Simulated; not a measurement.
# TaRh3, r2SCAN: a self-consistent calculation at fixed positions

Program: an electronic-structure code (development build), plane waves with its own PAW datasets. The cell is a known structure type with other elements put in, at an estimated volume. It was generated, and needn't be a real material.

## Input

Lengths are in Å, energies in eV and positions fractional. Keys for the starting density, mixing and convergence are left out.

```yaml
crystal:
  lattice:
    - [3.836035, 0.0, 0.0]
    - [0.0, 3.836035, 0.0]
    - [0.0, 0.0, 3.836035]
  atoms:
    - { symbol: Ta, position: [0.0, 0.0, 0.0] }
    - { symbol: Rh, position: [0.0, 0.5, 0.5] }
    - { symbol: Rh, position: [0.5, 0.0, 0.5] }
    - { symbol: Rh, position: [0.5, 0.5, 0.0] }
kpoints:
  mp_grid: { grid: [5, 5, 5], shift: [0.0, 0.0, 0.0] }
magnetization:
  spin_polarized: false
scf:
  occupations: { method: gaussian, width: 0.2636 }
  lower_state_search: "off"
hamiltonian:
  pseudopotentials: { kind: paw }
  xc: r2scan
basis:
  ecutwfc: 500
```

## Result

- Free energy: -29192.7215 eV per cell, -7298.1804 eV per atom (its zero depends on the PAW datasets)
- Energy extrapolated to zero smearing: -29192.6789 eV per cell
- Valence electrons: 64
- k-points at the start of the run: 10
- Spin: not polarised

Electrons near each atom are the smooth valence density's integral over a sphere (radii in Å: Ta 1.40, Rh 1.40). The spheres may overlap, only waves up to 11 Å⁻¹ are summed, and the values aren't ionic charges.

| Atom | Electrons |
|---|---|
| Ta 1 | 11.33 |
| Rh 2 | 16.62 |
| Rh 3 | 16.62 |
| Rh 4 | 16.62 |

Long-wave Fourier components of the smooth valence density, as its integral over the cell times exp(-iG·r), in electrons:

| h k l | d, Å | Re | Im |
|---|---|---|---|
| 0 0 1 | 3.836 | -4.39 | 0.00 |
| 0 1 0 | 3.836 | -4.39 | 0.00 |
| 1 0 0 | 3.836 | -4.39 | 0.00 |
| 0 1 1 | 2.712 | -4.05 | 0.00 |
| 0 1 -1 | 2.712 | -4.05 | 0.00 |
| 1 0 1 | 2.712 | -4.05 | 0.00 |
| 1 0 -1 | 2.712 | -4.05 | 0.00 |
| 1 1 0 | 2.712 | -4.05 | 0.00 |
| 1 -1 0 | 2.712 | -4.05 | 0.00 |
| 1 1 1 | 2.215 | 27.2 | 0.00 |
| 1 1 -1 | 2.215 | 27.2 | 0.00 |
| 1 -1 1 | 2.215 | 27.2 | 0.00 |
| 1 -1 -1 | 2.215 | 27.2 | 0.00 |
| 0 0 2 | 1.918 | 21.7 | 0.00 |

This state isn't known to be the ground state.
